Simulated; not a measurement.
# Hf4Tl4Pd4, a composed functional: a self-consistent calculation at fixed positions

Program: an electronic-structure code (development build), plane waves with its own PAW datasets. The cell is a known structure type with other elements put in, then strained and with its atoms displaced. It was generated, and needn't be a real material.

## Input

Lengths are in Å, energies in eV and positions fractional. Keys for the starting density, mixing and convergence are left out.

```yaml
crystal:
  lattice:
    - [7.22504, -0.028115, -0.010537]
    - [-0.016578, 4.303633, 0.014734]
    - [-0.012133, 0.028773, 8.441919]
  atoms:
    - { symbol: Hf, position: [0.014856, 0.30365, 0.170589] }
    - { symbol: Hf, position: [0.458658, 0.696377, 0.622156] }
    - { symbol: Hf, position: [0.540329, 0.17167, 0.332179] }
    - { symbol: Hf, position: [0.976998, 0.838192, 0.820982] }
    - { symbol: Tl, position: [0.777286, 0.244313, 0.639255] }
    - { symbol: Tl, position: [0.73087, 0.705363, 0.116971] }
    - { symbol: Tl, position: [0.255672, 0.332883, 0.904583] }
    - { symbol: Tl, position: [0.235507, 0.686653, 0.350862] }
    - { symbol: Pd, position: [0.137035, 0.245729, 0.600904] }
    - { symbol: Pd, position: [0.36646, 0.806579, 0.09056] }
    - { symbol: Pd, position: [0.632927, 0.264136, 0.922979] }
    - { symbol: Pd, position: [0.89301, 0.692907, 0.452298] }
kpoints:
  mp_grid: { grid: [3, 4, 2], shift: [0.0, 0.5, 0.5] }
magnetization:
  spin_polarized: false
scf:
  occupations: { method: methfessel_paxton, width: 0.1373 }
  lower_state_search: "off"
hamiltonian:
  pseudopotentials: { kind: paw }
  xc: { exchange: { rpw86: 0.13, pbe: 0.87 }, correlation: pbe }
basis:
  ecutwfc: 420
```

## Result

- Free energy: -136654.3711 eV per cell, -11387.8643 eV per atom (its zero depends on the PAW datasets)
- Energy extrapolated to zero smearing: -136654.3696 eV per cell
- Valence electrons: 228
- k-points at the start of the run: 12
- Spin: not polarised

Electrons near each atom are the smooth valence density's integral over a sphere (radii in Å: Hf 1.40, Tl 1.40, Pd 1.40). The spheres may overlap, only waves up to 11 Å⁻¹ are summed, and the values aren't ionic charges.

| Atom | Electrons |
|---|---|
| Hf 1 | 23.81 |
| Hf 2 | 23.70 |
| Hf 3 | 23.72 |
| Hf 4 | 23.76 |
| Tl 5 | 11.65 |
| Tl 6 | 11.58 |
| Tl 7 | 11.56 |
| Tl 8 | 11.72 |
| Pd 9 | 17.30 |
| Pd 10 | 17.41 |
| Pd 11 | 17.27 |
| Pd 12 | 17.26 |

Long-wave Fourier components of the smooth valence density, as its integral over the cell times exp(-iG·r), in electrons:

| h k l | d, Å | Re | Im |
|---|---|---|---|
| 0 0 1 | 8.442 | -4.01 | -1.62 |
| 1 0 0 | 7.225 | 3.99 | -1.42 |
| 1 0 -1 | 5.497 | 6.88 | -7.59 |
| 1 0 1 | 5.481 | 4.72 | 9.81 |
| 0 1 0 | 4.303 | -4.42 | -2.29 |
| 0 0 2 | 4.221 | -3.74 | -11.9 |
| 0 1 1 | 3.845 | -6.54 | -5.14 |
| 0 1 -1 | 3.824 | 16.8 | -11.4 |
| 1 -1 0 | 3.710 | -11.5 | 6.70 |
| 1 1 0 | 3.685 | 2.29 | 1.01 |
| 1 0 -2 | 3.649 | 0.51 | 1.07 |
| 1 0 2 | 3.640 | -24.3 | 0.27 |
| 2 0 0 | 3.612 | 37.2 | 1.86 |
| 1 -1 -1 | 3.406 | -0.64 | -36.5 |

This state isn't known to be the ground state.
